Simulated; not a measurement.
# Nd2O2Cl2, PBE: a self-consistent calculation at fixed positions

Program: an electronic-structure code (development build), plane waves with its own PAW datasets. The cell is strained, with displaced atoms. It was generated, and needn't be a real material.

## Input

Lengths are in Å, energies in eV and positions fractional. Keys for the starting density, mixing and convergence are left out.

```yaml
crystal:
  lattice:
    - [3.925417, 0.044896, 0.010791]
    - [0.044896, 3.966544, 0.014465]
    - [0.018213, 0.024416, 6.900212]
  atoms:
    - { symbol: Nd, position: [0.012507, 0.461588, 0.172542] }
    - { symbol: Nd, position: [0.482768, 0.991611, 0.801619] }
    - { symbol: O, position: [0.987971, 0.985304, 0.006887] }
    - { symbol: O, position: [0.518669, 0.490126, 0.016908] }
    - { symbol: Cl, position: [0.007537, 0.553168, 0.623376] }
    - { symbol: Cl, position: [0.481122, 0.985336, 0.363607] }
kpoints:
  mp_grid: { grid: [5, 5, 3], shift: [0.0, 0.5, 0.5] }
magnetization:
  spin_polarized: false
scf:
  occupations: { method: fermi_dirac }
  lower_state_search: "off"
hamiltonian:
  pseudopotentials: { kind: paw }
  xc: pbe
basis:
  ecutwfc: 420
```

## Result

- Free energy: -17965.0274 eV per cell, -2994.1712 eV per atom (its zero depends on the PAW datasets)
- Energy extrapolated to zero smearing: -17964.4305 eV per cell
- Valence electrons: 54
- k-points at the start of the run: 38
- Spin: not polarised

Electrons near each atom are the smooth valence density's integral over a sphere (radii in Å: Nd 1.40, O 0.95, Cl 1.28). The spheres may overlap, only waves up to 11 Å⁻¹ are summed, and the values aren't ionic charges.

| Atom | Electrons |
|---|---|
| Nd 1 | 11.66 |
| Nd 2 | 11.50 |
| O 3 | 5.69 |
| O 4 | 5.69 |
| Cl 5 | 6.27 |
| Cl 6 | 6.27 |

Long-wave Fourier components of the smooth valence density, as its integral over the cell times exp(-iG·r), in electrons:

| h k l | d, Å | Re | Im |
|---|---|---|---|
| 0 0 1 | 6.900 | 12.3 | -0.50 |
| 0 1 0 | 3.966 | 0.51 | 0.55 |
| 1 0 0 | 3.925 | 0.05 | -1.42 |
| 0 0 2 | 3.450 | -1.20 | -3.20 |
| 0 1 1 | 3.449 | -3.67 | 6.38 |
| 0 1 -1 | 3.428 | 1.75 | -9.98 |
| 1 0 1 | 3.419 | 1.02 | -6.64 |
| 1 0 -1 | 3.404 | 0.84 | 8.34 |
| 1 1 0 | 2.822 | -9.48 | -0.94 |
| 1 -1 0 | 2.758 | -9.04 | -0.29 |
| 1 1 1 | 2.620 | 6.50 | -1.33 |
| 0 1 2 | 2.612 | -2.30 | 14.2 |
| 1 1 -1 | 2.604 | 8.69 | 0.14 |
| 1 0 2 | 2.598 | 2.10 | -11.2 |

This state isn't known to be the ground state.
